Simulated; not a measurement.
# RuHgCl6Cs2, a composed functional: a self-consistent calculation at fixed positions

Program: an electronic-structure code (development build), plane waves with its own PAW datasets. The cell is a known structure type with other elements put in, then strained and with its atoms displaced. It was generated, and needn't be a real material.

## Input

Lengths are in Å, energies in eV and positions fractional. Keys for the starting density, mixing and convergence are left out.

```yaml
crystal:
  lattice:
    - [0.004851, 7.405583, -0.022157]
    - [7.368616, 0.004851, 0.013625]
    - [3.676766, 3.721427, -5.38763]
  atoms:
    - { symbol: Ru, position: [0.022415, 0.002207, 0.974488] }
    - { symbol: Hg, position: [0.488591, 0.481078, 0.989456] }
    - { symbol: Cl, position: [0.302576, 0.281059, 0.42036] }
    - { symbol: Cl, position: [0.739995, 0.721862, 0.541362] }
    - { symbol: Cs, position: [0.764674, 0.265301, 0.490794] }
    - { symbol: Cs, position: [0.263609, 0.765473, 0.479115] }
    - { symbol: Cl, position: [0.20992, 0.210134, 0.026333] }
    - { symbol: Cl, position: [0.21659, 0.807498, 0.988693] }
    - { symbol: Cl, position: [0.806177, 0.783684, 0.969934] }
    - { symbol: Cl, position: [0.784377, 0.230012, 0.997962] }
kpoints:
  mp_grid: { grid: [3, 3, 4], shift: [0.0, 0.5, 0.5] }
magnetization:
  spin_polarized: false
scf:
  occupations: { method: fermi_dirac }
  lower_state_search: "off"
hamiltonian:
  pseudopotentials: { kind: paw }
  xc: { exchange: { rpbe: 0.89, pbe: 0.11 }, correlation: lda }
basis:
  ecutwfc: 420
```

## Result

- Free energy: -37956.1803 eV per cell, -3795.6180 eV per atom (its zero depends on the PAW datasets)
- Energy extrapolated to zero smearing: -37955.9926 eV per cell
- Valence electrons: 96
- k-points at the start of the run: 18
- Spin: not polarised

Electrons near each atom are the smooth valence density's integral over a sphere (radii in Å: Ru 1.40, Hg 1.40, Cl 1.28, Cs 1.40). The spheres may overlap, only waves up to 11 Å⁻¹ are summed, and the values aren't ionic charges.

| Atom | Electrons |
|---|---|
| Ru 1 | 15.34 |
| Hg 2 | 18.59 |
| Cl 3 | 6.29 |
| Cl 4 | 6.25 |
| Cs 5 | 6.71 |
| Cs 6 | 6.71 |
| Cl 7 | 6.33 |
| Cl 8 | 6.55 |
| Cl 9 | 6.32 |
| Cl 10 | 6.29 |

Long-wave Fourier components of the smooth valence density, as its integral over the cell times exp(-iG·r), in electrons:

| h k l | d, Å | Re | Im |
|---|---|---|---|
| 1 0 1 | 6.119 | -1.79 | -1.98 |
| 0 1 0 | 6.091 | -0.07 | -2.56 |
| 1 0 0 | 6.085 | 0.14 | -2.97 |
| 0 1 1 | 6.070 | -2.10 | -1.68 |
| 0 0 1 | 5.383 | 30.1 | 1.45 |
| 1 1 1 | 5.227 | 29.4 | 4.47 |
| 1 -1 0 | 5.220 | 30.3 | -5.90 |
| 1 -1 1 | 3.760 | 27.0 | -0.21 |
| 1 1 2 | 3.753 | 25.2 | 5.43 |
| 1 1 0 | 3.747 | 26.7 | -0.25 |
| 1 -1 -1 | 3.735 | 26.1 | -4.88 |
| 2 0 1 | 3.703 | 26.3 | 0.08 |
| 0 2 1 | 3.684 | 25.5 | 6.99 |
| 1 0 2 | 3.237 | 3.55 | -0.19 |

This state isn't known to be the ground state.
